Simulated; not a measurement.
# Gd2O2Cl2, B3LYP: a self-consistent calculation at fixed positions

Program: an electronic-structure code (development build), plane waves with its own PAW datasets. The cell is a known structure type with other elements put in, at an estimated volume. It was generated, and needn't be a real material.

## Input

Lengths are in Å, energies in eV and positions fractional. Keys for the starting density, mixing and convergence are left out.

```yaml
crystal:
  lattice:
    - [4.06774367, 0.0, 0.0]
    - [0.0, 4.06774367, 0.0]
    - [0.0, 0.0, 6.7973496]
  atoms:
    - { symbol: Gd, position: [0.0, 0.5, 0.178], spin: 7.0 }
    - { symbol: Gd, position: [0.5, 0.0, 0.822], spin: -7.0 }
    - { symbol: O, position: [0.0, 0.0, 0.0] }
    - { symbol: O, position: [0.5, 0.5, 0.0] }
    - { symbol: Cl, position: [0.0, 0.5, 0.635] }
    - { symbol: Cl, position: [0.5, 0.0, 0.365] }
kpoints:
  mp_grid: { grid: [3, 3, 2], shift: [0, 0, 0] }
magnetization:
  spin_polarized: true
scf:
  occupations: { method: fermi_dirac }
hamiltonian:
  pseudopotentials: { kind: paw }
  xc: b3lyp
basis:
  ecutwfc: 420
```

## Result

The hybrid ran on the mesh above. Its free energy and density were then corrected to a 5×5×3 mesh, by adding the change that a BLYP run showed between the two meshes.

- Free energy: -22015.7140 eV per cell, -3669.2857 eV per atom (its zero depends on the PAW datasets)
- Valence electrons: 62
- k-points at the start of the run: 6
- Spin: collinear
- Total spin moment of the cell: about 0.0 μB

Electrons near each atom are the smooth valence density's integral over a sphere (radii in Å: Gd 1.40, O 0.95, Cl 1.28). The spheres may overlap, only waves up to 11 Å⁻¹ are summed, and the values aren't ionic charges. The spin moments are the program's own, from other spheres that don't overlap.

| Atom | Electrons | Spin moment, μB |
|---|---|---|
| Gd 1 | 15.56 | 6.89 |
| Gd 2 | 15.56 | -6.89 |
| O 3 | 5.74 | 0.00 |
| O 4 | 5.74 | 0.00 |
| Cl 5 | 6.27 | 0.00 |
| Cl 6 | 6.27 | 0.00 |

Long-wave Fourier components of the smooth valence density, as its integral over the cell times exp(-iG·r), in electrons:

| h k l | d, Å | Re | Im |
|---|---|---|---|
| 0 0 1 | 6.797 | 17.2 | 0.00 |
| 0 1 1 | 3.490 | 0.00 | 14.5 |
| 0 1 -1 | 3.490 | 0.00 | -14.5 |
| 1 0 1 | 3.490 | 0.00 | -14.5 |
| 1 0 -1 | 3.490 | 0.00 | 14.5 |
| 0 0 2 | 3.399 | -5.14 | 0.00 |
| 1 1 0 | 2.876 | -17.7 | 0.00 |
| 1 -1 0 | 2.876 | -17.7 | 0.00 |
| 1 1 1 | 2.649 | 4.20 | 0.00 |
| 1 1 -1 | 2.649 | 4.20 | 0.00 |
| 1 -1 1 | 2.649 | 4.20 | 0.00 |
| 1 -1 -1 | 2.649 | 4.20 | 0.00 |
| 0 1 2 | 2.608 | 0.00 | 20.0 |
| 0 1 -2 | 2.608 | 0.00 | -20.0 |

This state isn't known to be the ground state.
